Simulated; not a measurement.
# Fe2Cr4S8, r2SCAN: a self-consistent calculation at fixed positions

Program: an electronic-structure code (development build), plane waves with its own PAW datasets. The cell is a known structure type with other elements put in, then strained and with its atoms displaced. It was generated, and needn't be a real material.

## Input

Lengths are in Å, energies in eV and positions fractional. Keys for the starting density, mixing and convergence are left out.

```yaml
crystal:
  lattice:
    - [-0.107321, 5.021897, 5.268172]
    - [5.004549, 0.085293, 5.075557]
    - [5.011902, 4.836635, 0.07794]
  atoms:
    - { symbol: Fe, position: [0.123471, 0.120696, 0.085322] }
    - { symbol: Fe, position: [0.878789, 0.899425, 0.861054] }
    - { symbol: Cr, position: [0.493653, 0.518325, 0.479811] }
    - { symbol: Cr, position: [0.019593, 0.499051, 0.489415] }
    - { symbol: Cr, position: [0.512302, 0.448926, 0.049974] }
    - { symbol: Cr, position: [0.541413, 0.98829, 0.447135] }
    - { symbol: S, position: [0.308186, 0.224987, 0.256517] }
    - { symbol: S, position: [0.249026, 0.836897, 0.708498] }
    - { symbol: S, position: [0.290926, 0.206748, 0.725587] }
    - { symbol: S, position: [0.760337, 0.294844, 0.737312] }
    - { symbol: S, position: [0.746353, 0.257122, 0.283246] }
    - { symbol: S, position: [0.730987, 0.681858, 0.786693] }
    - { symbol: S, position: [0.224888, 0.716347, 0.25861] }
    - { symbol: S, position: [0.730401, 0.717275, 0.310788] }
kpoints:
  mp_grid: { grid: [3, 3, 3], shift: [0.0, 0.5, 0.5] }
magnetization:
  spin_polarized: false
scf:
  occupations: { method: fermi_dirac }
  lower_state_search: "off"
hamiltonian:
  pseudopotentials: { kind: paw }
  xc: r2scan
basis:
  ecutwfc: 500
```

## Result

- Free energy: -29748.0520 eV per cell, -2124.8609 eV per atom (its zero depends on the PAW datasets)
- Energy extrapolated to zero smearing: -29747.7248 eV per cell
- Valence electrons: 136
- k-points at the start of the run: 14
- Spin: not polarised

Electrons near each atom are the smooth valence density's integral over a sphere (radii in Å: Fe 1.40, Cr 1.40, S 1.32). The spheres may overlap, only waves up to 11 Å⁻¹ are summed, and the values aren't ionic charges.

| Atom | Electrons |
|---|---|
| Fe 1 | 15.66 |
| Fe 2 | 15.38 |
| Cr 3 | 13.25 |
| Cr 4 | 13.51 |
| Cr 5 | 13.58 |
| Cr 6 | 13.88 |
| S 7 | 5.59 |
| S 8 | 5.31 |
| S 9 | 5.47 |
| S 10 | 5.43 |
| S 11 | 5.46 |
| S 12 | 5.33 |
| S 13 | 5.52 |
| S 14 | 5.62 |

Long-wave Fourier components of the smooth valence density, as its integral over the cell times exp(-iG·r), in electrons:

| h k l | d, Å | Re | Im |
|---|---|---|---|
| 1 0 0 | 5.988 | -6.79 | 2.44 |
| 1 1 1 | 5.822 | 15.1 | -1.79 |
| 0 0 1 | 5.697 | -7.22 | -6.33 |
| 0 1 0 | 5.691 | -2.77 | -3.91 |
| 1 1 0 | 5.126 | 2.68 | 0.10 |
| 0 1 1 | 5.060 | 5.50 | -1.44 |
| 1 0 1 | 4.881 | 3.30 | 8.86 |
| 1 0 -1 | 3.641 | 23.6 | -11.6 |
| 2 1 1 | 3.634 | -25.0 | -2.82 |
| 1 2 1 | 3.563 | -24.0 | 2.04 |
| 1 -1 0 | 3.547 | 23.8 | -3.57 |
| 1 1 2 | 3.480 | -22.6 | -13.0 |
| 0 1 -1 | 3.444 | 24.9 | -13.2 |
| 2 1 0 | 3.146 | -27.6 | -1.02 |

This state isn't known to be the ground state.
